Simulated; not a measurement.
# W4C4, a composed functional: a self-consistent calculation at fixed positions

Program: an electronic-structure code (development build), plane waves with its own PAW datasets. The cell is strained, with displaced atoms. It was generated, and needn't be a real material.

## Input

Lengths are in Å, energies in eV and positions fractional. Keys for the starting density, mixing and convergence are left out.

```yaml
crystal:
  lattice:
    - [4.574201, 2.389423, -2.854634]
    - [-1.581496, 2.391163, 2.76907]
    - [1.476182, -2.426935, 2.746893]
  atoms:
    - { symbol: W, position: [0.998648, 0.990467, 0.013435] }
    - { symbol: W, position: [0.00218, 0.520949, 0.470579] }
    - { symbol: W, position: [0.494041, 0.508706, 0.995754] }
    - { symbol: W, position: [0.507564, 0.007076, 0.518033] }
    - { symbol: C, position: [0.341967, 0.44439, 0.404161] }
    - { symbol: C, position: [0.349104, 0.932158, 0.910637] }
    - { symbol: C, position: [0.825835, 0.928916, 0.423133] }
    - { symbol: C, position: [0.825942, 0.411184, 0.893209] }
kpoints:
  mp_grid: { grid: [4, 5, 5], shift: [0.5, 0.5, 0.0] }
magnetization:
  spin_polarized: false
scf:
  occupations: { method: fermi_dirac }
  lower_state_search: "off"
hamiltonian:
  pseudopotentials: { kind: paw }
  xc: { exchange: r2scan, correlation: pbe }
basis:
  ecutwfc: 500
```

## Result

- Free energy: -42587.9977 eV per cell, -5323.4997 eV per atom (its zero depends on the PAW datasets)
- Energy extrapolated to zero smearing: -42587.9828 eV per cell
- Valence electrons: 72
- k-points at the start of the run: 50
- Spin: not polarised

Electrons near each atom are the smooth valence density's integral over a sphere (radii in Å: W 1.40, C 1.06). The spheres may overlap, only waves up to 11 Å⁻¹ are summed, and the values aren't ionic charges.

| Atom | Electrons |
|---|---|
| W 1 | 13.07 |
| W 2 | 13.09 |
| W 3 | 13.21 |
| W 4 | 13.37 |
| C 5 | 4.29 |
| C 6 | 4.27 |
| C 7 | 4.22 |
| C 8 | 4.28 |

Long-wave Fourier components of the smooth valence density, as its integral over the cell times exp(-iG·r), in electrons:

| h k l | d, Å | Re | Im |
|---|---|---|---|
| 1 0 0 | 5.086 | -0.70 | 0.48 |
| 1 -1 0 | 3.809 | -0.38 | -0.10 |
| 0 0 1 | 3.717 | -0.06 | -0.80 |
| 1 0 -1 | 3.644 | 0.37 | 2.64 |
| 0 1 0 | 3.596 | 0.12 | 1.72 |
| 0 1 -1 | 2.844 | -0.47 | -1.64 |
| 1 -1 -1 | 2.756 | 17.7 | 0.89 |
| 2 -1 0 | 2.693 | 0.18 | -2.17 |
| 1 0 1 | 2.611 | -0.58 | -2.96 |
| 1 -1 1 | 2.574 | 20.6 | -6.32 |
| 2 0 0 | 2.543 | 20.0 | 6.64 |
| 2 0 -1 | 2.535 | 0.56 | 2.04 |
| 1 1 0 | 2.476 | 0.33 | 1.64 |
| 2 -1 -1 | 2.463 | 0.48 | -1.40 |

This state isn't known to be the ground state.
